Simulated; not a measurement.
# LuNaS2, r2SCAN: a self-consistent calculation at fixed positions

Program: an electronic-structure code (development build), plane waves with its own PAW datasets. The cell matches entry 2019541 of the Crystallography Open Database, at 1.043 times its volume per atom.

## Input

Lengths are in Å, energies in eV and positions fractional. Keys for the starting density, mixing and convergence are left out.

```yaml
crystal:
  lattice:
    - [3.946146, 0.0, 0.0]
    - [-1.973073, 3.417465, 0.0]
    - [0.0, -2.278306, 6.710619]
  atoms:
    - { symbol: Lu, position: [0.5, 0.0, 0.5] }
    - { symbol: Na, position: [0.0, 0.0, 0.0] }
    - { symbol: S, position: [0.24146, 0.48292, 0.72438] }
    - { symbol: S, position: [0.75854, 0.51708, 0.27562] }
kpoints:
  mp_grid: { grid: [5, 6, 3], shift: [0.0, 0.5, 0.0] }
magnetization:
  spin_polarized: false
scf:
  occupations: { method: fermi_dirac }
  lower_state_search: "off"
hamiltonian:
  pseudopotentials: { kind: paw }
  xc: r2scan
basis:
  ecutwfc: 500
```

## Result

- Free energy: -18052.3515 eV per cell, -4513.0879 eV per atom (its zero depends on the PAW datasets)
- Energy extrapolated to zero smearing: -18052.3515 eV per cell
- Valence electrons: 46
- k-points at the start of the run: 45
- Spin: not polarised

Electrons near each atom are the smooth valence density's integral over a sphere (radii in Å: Lu 1.40, Na 1.40, S 1.32). The spheres may overlap, only waves up to 11 Å⁻¹ are summed, and the values aren't ionic charges.

| Atom | Electrons |
|---|---|
| Lu 1 | 22.77 |
| Na 2 | 8.23 |
| S 3 | 5.42 |
| S 4 | 5.42 |

Long-wave Fourier components of the smooth valence density, as its integral over the cell times exp(-iG·r), in electrons:

| h k l | d, Å | Re | Im |
|---|---|---|---|
| 0 0 1 | 6.711 | -16.1 | 0.00 |
| 1 0 0 | 3.369 | -10.9 | 0.00 |
| 1 -1 0 | 3.369 | -10.9 | 0.00 |
| 0 1 -1 | 3.369 | -10.9 | 0.00 |
| 0 0 2 | 3.355 | 19.1 | 0.00 |
| 1 0 -1 | 3.236 | 18.7 | 0.00 |
| 1 -1 1 | 3.236 | 18.7 | 0.00 |
| 0 1 0 | 3.236 | 18.7 | 0.00 |
| 0 1 -2 | 2.827 | 27.8 | 0.00 |
| 1 0 1 | 2.827 | 27.8 | 0.00 |
| 1 -1 -1 | 2.827 | 27.8 | 0.00 |
| 1 0 -2 | 2.606 | -8.34 | 0.00 |
| 1 -1 2 | 2.606 | -8.34 | 0.00 |
| 0 1 1 | 2.606 | -8.34 | 0.00 |

This state isn't known to be the ground state.
